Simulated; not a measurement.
# COH3, r2SCAN: a self-consistent calculation at fixed positions

Program: an electronic-structure code (development build), plane waves with its own PAW datasets. The system is an isolated atom, molecule or cluster in a periodic box.

## Input

Lengths are in Å, energies in eV and positions fractional. Keys for the starting density, mixing and convergence are left out.

```yaml
crystal:
  lattice:
    - [10.995455, 0.0, 0.0]
    - [0.0, 11.455328, 0.0]
    - [0.0, 0.0, 12.304645]
  atoms:
    - { symbol: C, position: [0.474067515, 0.470273681, 0.530679539], spin: 1.0 }
    - { symbol: O, position: [0.442370564, 0.518003514, 0.425691817] }
    - { symbol: H, position: [0.47577046, 0.539105047, 0.589572184] }
    - { symbol: H, position: [0.557629436, 0.428638123, 0.525335943] }
    - { symbol: H, position: [0.509687891, 0.571361877, 0.410427816] }
kpoints:
  mp_grid: { grid: [1, 1, 1], shift: [0.0, 0.0, 0.0] }
magnetization:
  spin_polarized: true
scf:
  occupations: { method: fermi_dirac }
hamiltonian:
  pseudopotentials: { kind: paw }
  xc: r2scan
basis:
  ecutwfc: 500
```

## Result

- Free energy: -865.3343 eV per cell, -173.0669 eV per atom (its zero depends on the PAW datasets)
- Energy extrapolated to zero smearing: -865.3343 eV per cell
- Valence electrons: 13
- k-points at the start of the run: 1
- Spin: collinear
- Total spin moment of the cell: about 1.0 μB

Electrons near each atom are the smooth valence density's integral over a sphere (radii in Å: C 1.06, O 0.95, H 0.66). The spheres may overlap, only waves up to 11 Å⁻¹ are summed, and the values aren't ionic charges. The spin moments are the program's own, from other spheres that don't overlap.

| Atom | Electrons | Spin moment, μB |
|---|---|---|
| C 1 | 4.37 | 0.17 |
| O 2 | 5.94 | 0.01 |
| H 3 | 0.91 | 0.00 |
| H 4 | 0.96 | 0.00 |
| H 5 | 1.02 | 0.02 |

Long-wave Fourier components of the smooth valence density, as its integral over the cell times exp(-iG·r), in electrons:

| h k l | d, Å | Re | Im |
|---|---|---|---|
| 0 0 1 | 12.305 | -11.6 | -1.81 |
| 0 1 0 | 11.455 | -12.3 | 0.10 |
| 1 0 0 | 10.995 | -12.0 | -2.64 |
| 0 1 1 | 8.384 | 11.6 | 1.79 |
| 0 1 -1 | 8.384 | 10.5 | -1.75 |
| 1 0 1 | 8.199 | 9.95 | 3.92 |
| 1 0 -1 | 8.199 | 11.6 | 0.69 |
| 1 1 0 | 7.933 | 11.7 | 2.47 |
| 1 -1 0 | 7.933 | 11.1 | 2.64 |
| 1 1 1 | 6.667 | -10.2 | -3.93 |
| 1 1 -1 | 6.667 | -10.8 | -0.58 |
| 1 -1 1 | 6.667 | -8.63 | -3.69 |
| 1 -1 -1 | 6.667 | -11.2 | -0.73 |
| 0 0 2 | 6.152 | 8.10 | 2.92 |

This state isn't known to be the ground state.
